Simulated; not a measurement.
# Sn2N8Gd2, PBE: a self-consistent calculation at fixed positions

Program: an electronic-structure code (development build), plane waves with its own PAW datasets. The cell is a known structure type with other elements put in, then strained and with its atoms displaced. It was generated, and needn't be a real material.

## Input

Lengths are in Å, energies in eV and positions fractional. Keys for the starting density, mixing and convergence are left out.

```yaml
crystal:
  lattice:
    - [5.252399, -0.032581, 0.020938]
    - [-0.032581, 5.340277, -0.000118]
    - [0.026545, -0.00015, 6.77594]
  atoms:
    - { symbol: Sn, position: [0.234646, 0.270923, 0.011409] }
    - { symbol: Sn, position: [0.704333, 0.767081, 0.003715] }
    - { symbol: "N", position: [0.662434, 0.068688, 0.275634] }
    - { symbol: "N", position: [0.38311, 0.634167, 0.316508] }
    - { symbol: "N", position: [0.938668, 0.361238, 0.287575] }
    - { symbol: "N", position: [0.109576, 0.89724, 0.278123] }
    - { symbol: "N", position: [0.606387, 0.432279, 0.708376] }
    - { symbol: "N", position: [0.42834, 0.895518, 0.722902] }
    - { symbol: "N", position: [0.89608, 0.076886, 0.726044] }
    - { symbol: "N", position: [0.160415, 0.605239, 0.726905] }
    - { symbol: Gd, position: [0.246156, 0.310451, 0.482651] }
    - { symbol: Gd, position: [0.750981, 0.771182, 0.482403] }
kpoints:
  mp_grid: { grid: [4, 4, 3], shift: [0.5, 0.0, 0.5] }
magnetization:
  spin_polarized: false
scf:
  occupations: { method: fermi_dirac }
  lower_state_search: "off"
hamiltonian:
  pseudopotentials: { kind: paw }
  xc: pbe
basis:
  ecutwfc: 420
```

## Result

- Free energy: -33756.1085 eV per cell, -2813.0090 eV per atom (its zero depends on the PAW datasets)
- Energy extrapolated to zero smearing: -33755.4593 eV per cell
- Valence electrons: 104
- k-points at the start of the run: 24
- Spin: not polarised

Electrons near each atom are the smooth valence density's integral over a sphere (radii in Å: Sn 1.40, N 1.02, Gd 1.40). The spheres may overlap, only waves up to 11 Å⁻¹ are summed, and the values aren't ionic charges.

| Atom | Electrons |
|---|---|
| Sn 1 | 11.87 |
| Sn 2 | 11.89 |
| N 3 | 4.46 |
| N 4 | 4.53 |
| N 5 | 4.51 |
| N 6 | 4.36 |
| N 7 | 4.34 |
| N 8 | 4.35 |
| N 9 | 4.34 |
| N 10 | 4.36 |
| Gd 11 | 16.08 |
| Gd 12 | 16.01 |

Long-wave Fourier components of the smooth valence density, as its integral over the cell times exp(-iG·r), in electrons:

| h k l | d, Å | Re | Im |
|---|---|---|---|
| 0 0 1 | 6.776 | -14.9 | -4.26 |
| 0 1 0 | 5.340 | -2.11 | 3.20 |
| 1 0 0 | 5.252 | -1.30 | -0.94 |
| 0 1 1 | 4.194 | 2.48 | -2.91 |
| 0 1 -1 | 4.194 | 5.07 | -0.10 |
| 1 0 1 | 4.167 | -1.86 | -3.19 |
| 1 0 -1 | 4.135 | -1.13 | 3.34 |
| 1 -1 0 | 3.768 | 32.0 | 18.5 |
| 1 1 0 | 3.722 | -30.2 | 4.35 |
| 0 0 2 | 3.388 | 14.1 | 5.04 |
| 1 -1 1 | 3.301 | -1.32 | -3.89 |
| 1 -1 -1 | 3.285 | -5.88 | -0.55 |
| 1 1 1 | 3.270 | 1.68 | -2.54 |
| 1 1 -1 | 3.254 | 1.40 | -9.66 |

This state isn't known to be the ground state.
